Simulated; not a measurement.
# LaB6, PBEsol: a self-consistent calculation at fixed positions

Program: an electronic-structure code (development build), plane waves with its own PAW datasets. The cell is a slab in vacuum. It was generated, and needn't be a real material.

## Input

Lengths are in Å, energies in eV and positions fractional. Keys for the starting density, mixing and convergence are left out.

```yaml
crystal:
  lattice:
    - [5.829672, 0.0, 0.0]
    - [-0.009385, -4.111913, 0.0]
    - [0.0, 0.0, 19.18904623]
  atoms:
    - { symbol: La, position: [0.077293, 0.994628, 0.44800698] }
    - { symbol: B, position: [0.943522, 0.520661, 0.55011377] }
    - { symbol: B, position: [0.57251, 0.189126, 0.45018327] }
    - { symbol: B, position: [0.759655, 0.478576, 0.49839539] }
    - { symbol: B, position: [0.56037, 0.821425, 0.44296105] }
    - { symbol: B, position: [0.445842, 0.490878, 0.49644225] }
    - { symbol: B, position: [0.22149, 0.485911, 0.55703895] }
kpoints:
  mp_grid: { grid: [3, 5, 1], shift: [0.0, 0.5, 0.0] }
magnetization:
  spin_polarized: false
scf:
  occupations: { method: fermi_dirac }
  lower_state_search: "off"
hamiltonian:
  pseudopotentials: { kind: paw }
  xc: pbesol
efield:
  axis: 3
  dipole_correction: true
basis:
  ecutwfc: 420
```

## Result

- Free energy: -7071.3361 eV per cell, -1010.1909 eV per atom (its zero depends on the PAW datasets)
- Energy extrapolated to zero smearing: -7071.2721 eV per cell
- Valence electrons: 29
- k-points at the start of the run: 8
- Spin: not polarised

Electrons near each atom are the smooth valence density's integral over a sphere (radii in Å: La 1.40, B 1.15). The spheres may overlap, only waves up to 11 Å⁻¹ are summed, and the values aren't ionic charges.

| Atom | Electrons |
|---|---|
| La 1 | 8.16 |
| B 2 | 3.14 |
| B 3 | 3.14 |
| B 4 | 3.21 |
| B 5 | 2.93 |
| B 6 | 3.12 |
| B 7 | 2.74 |

Long-wave Fourier components of the smooth valence density, as its integral over the cell times exp(-iG·r), in electrons:

| h k l | d, Å | Re | Im |
|---|---|---|---|
| 0 0 1 | 19.189 | -27.1 | -3.43 |
| 0 0 2 | 9.595 | 22.1 | 6.01 |
| 0 0 3 | 6.396 | -15.3 | -7.25 |
| 1 0 0 | 5.830 | 3.04 | -1.55 |
| 1 0 1 | 5.578 | -2.67 | 1.62 |
| 1 0 -1 | 5.578 | -2.84 | 1.07 |
| 1 0 2 | 4.982 | 1.85 | -1.26 |
| 1 0 -2 | 4.982 | 2.08 | -0.32 |
| 0 0 4 | 4.797 | 8.46 | 7.17 |
| 1 0 3 | 4.309 | -0.78 | 0.58 |
| 1 0 -3 | 4.309 | -0.94 | -0.51 |
| 0 1 0 | 4.112 | -0.17 | -0.16 |
| 0 1 1 | 4.021 | 0.48 | -3.34 |
| 0 1 -1 | 4.021 | 0.26 | 3.74 |

This state isn't known to be the ground state.
